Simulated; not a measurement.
# Sn4Co2, a composed functional: a self-consistent calculation at fixed positions

Program: an electronic-structure code (development build), plane waves with its own PAW datasets. The cell is a known structure type with other elements put in, then strained and with its atoms displaced. It was generated, and needn't be a real material.

## Input

Lengths are in Å, energies in eV and positions fractional. Keys for the starting density, mixing and convergence are left out.

```yaml
crystal:
  lattice:
    - [-3.173001, 3.270008, 2.680873]
    - [3.239565, -3.180653, 2.654289]
    - [3.073126, 3.080778, -2.57665]
  atoms:
    - { symbol: Sn, position: [0.649464, 0.177789, 0.83605], spin: 0.0 }
    - { symbol: Sn, position: [0.138831, 0.345874, 0.490947], spin: 0.0 }
    - { symbol: Sn, position: [0.339147, 0.845894, 0.166248], spin: 0.0 }
    - { symbol: Sn, position: [0.823073, 0.63176, 0.46115], spin: 0.0 }
    - { symbol: Co, position: [0.229013, 0.226495, 0.014133], spin: 3.0 }
    - { symbol: Co, position: [0.794862, 0.771803, 0.011066], spin: 3.0 }
kpoints:
  mp_grid: { grid: [4, 5, 4], shift: [0, 0, 0] }
magnetization:
  spin_polarized: true
scf:
  occupations: { method: fermi_dirac }
hamiltonian:
  pseudopotentials: { kind: paw }
  xc:
    exchange: pbe
    correlation: pbe
    exx: [{ coeff: 0.16, omega: 0.61 }, { coeff: 0.12 }]
basis:
  ecutwfc: 420
```

## Result

- Free energy: -34354.5783 eV per cell, -5725.7631 eV per atom (its zero depends on the PAW datasets)
- Energy extrapolated to zero smearing: -34354.5640 eV per cell
- Valence electrons: 90
- k-points at the start of the run: 42
- Spin: collinear
- Total spin moment of the cell: about 2.1 μB

Electrons near each atom are the smooth valence density's integral over a sphere (radii in Å: Sn 1.40, Co 1.39). The spheres may overlap, only waves up to 11 Å⁻¹ are summed, and the values aren't ionic charges. The spin moments are the program's own, from other spheres that don't overlap.

| Atom | Electrons | Spin moment, μB |
|---|---|---|
| Sn 1 | 12.38 | -0.04 |
| Sn 2 | 12.38 | -0.02 |
| Sn 3 | 12.37 | -0.01 |
| Sn 4 | 12.44 | -0.04 |
| Co 5 | 16.83 | 1.32 |
| Co 6 | 16.85 | 1.24 |

Long-wave Fourier components of the smooth valence density, as its integral over the cell times exp(-iG·r), in electrons:

| h k l | d, Å | Re | Im |
|---|---|---|---|
| 1 -1 0 | 4.548 | 14.9 | -4.42 |
| 0 0 1 | 4.404 | 19.2 | -5.57 |
| 1 0 0 | 4.152 | 5.57 | 0.49 |
| 0 1 0 | 4.125 | 1.67 | -1.62 |
| 1 0 -1 | 4.022 | 2.25 | 0.79 |
| 0 1 -1 | 4.016 | 5.49 | 0.14 |
| 1 -1 1 | 3.173 | 11.3 | -6.36 |
| 1 -1 -1 | 3.154 | 12.6 | -0.75 |
| 1 1 -1 | 2.666 | 6.99 | -0.09 |
| 2 -1 0 | 2.549 | 27.9 | 2.52 |
| 1 -2 0 | 2.530 | -17.2 | -1.03 |
| 1 0 1 | 2.521 | -15.5 | -2.84 |
| 2 -1 -1 | 2.513 | -11.5 | -1.49 |
| 0 1 1 | 2.510 | 26.0 | 0.72 |

This state isn't known to be the ground state.
